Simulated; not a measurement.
# Se2CeRb, PBE: a self-consistent calculation at fixed positions

Program: an electronic-structure code (development build), plane waves with its own PAW datasets. The cell is strained, with displaced atoms. It was generated, and needn't be a real material.

## Input

Lengths are in Å, energies in eV and positions fractional. Keys for the starting density, mixing and convergence are left out.

```yaml
crystal:
  lattice:
    - [2.169981, 3.83445, 0.009786]
    - [-2.218096, 3.86223, -0.126346]
    - [-1.957388, 1.175714, 7.868852]
  atoms:
    - { symbol: Se, position: [0.222511, 0.533294, 0.697903] }
    - { symbol: Se, position: [0.773801, 0.468877, 0.299212] }
    - { symbol: Ce, position: [0.496384, 0.99958, 0.506985] }
    - { symbol: Rb, position: [0.989664, 0.009207, 0.991051] }
kpoints:
  mp_grid: { grid: [5, 5, 3], shift: [0.0, 0.0, 0.5] }
magnetization:
  spin_polarized: false
scf:
  occupations: { method: fermi_dirac }
  lower_state_search: "off"
hamiltonian:
  pseudopotentials: { kind: paw }
  xc: pbe
basis:
  ecutwfc: 420
```

## Result

- Free energy: -20787.7325 eV per cell, -5196.9331 eV per atom (its zero depends on the PAW datasets)
- Energy extrapolated to zero smearing: -20787.5697 eV per cell
- Valence electrons: 53
- k-points at the start of the run: 38
- Spin: not polarised

Electrons near each atom are the smooth valence density's integral over a sphere (radii in Å: Se 1.40, Ce 1.40, Rb 1.40). The spheres may overlap, only waves up to 11 Å⁻¹ are summed, and the values aren't ionic charges.

| Atom | Electrons |
|---|---|
| Se 1 | 15.11 |
| Se 2 | 15.06 |
| Ce 3 | 9.27 |
| Rb 4 | 7.46 |

Long-wave Fourier components of the smooth valence density, as its integral over the cell times exp(-iG·r), in electrons:

| h k l | d, Å | Re | Im |
|---|---|---|---|
| 0 0 1 | 7.942 | -11.9 | 0.77 |
| 0 0 2 | 3.971 | -8.45 | -0.34 |
| 1 1 0 | 3.816 | 0.10 | -0.11 |
| 1 0 0 | 3.765 | 3.11 | 0.24 |
| 0 1 1 | 3.738 | 2.01 | 0.25 |
| 0 1 0 | 3.717 | -12.9 | -0.13 |
| 1 1 1 | 3.629 | -12.4 | -0.11 |
| 1 0 -1 | 3.571 | -13.0 | 0.38 |
| 1 1 -1 | 3.276 | 31.6 | 0.05 |
| 1 0 1 | 3.254 | 30.2 | 0.87 |
| 0 1 2 | 3.123 | 29.6 | 0.05 |
| 0 1 -1 | 3.088 | 10.6 | -0.89 |
| 1 1 2 | 2.951 | 11.7 | 1.04 |
| 1 0 -2 | 2.912 | 9.45 | -0.74 |

This state isn't known to be the ground state.
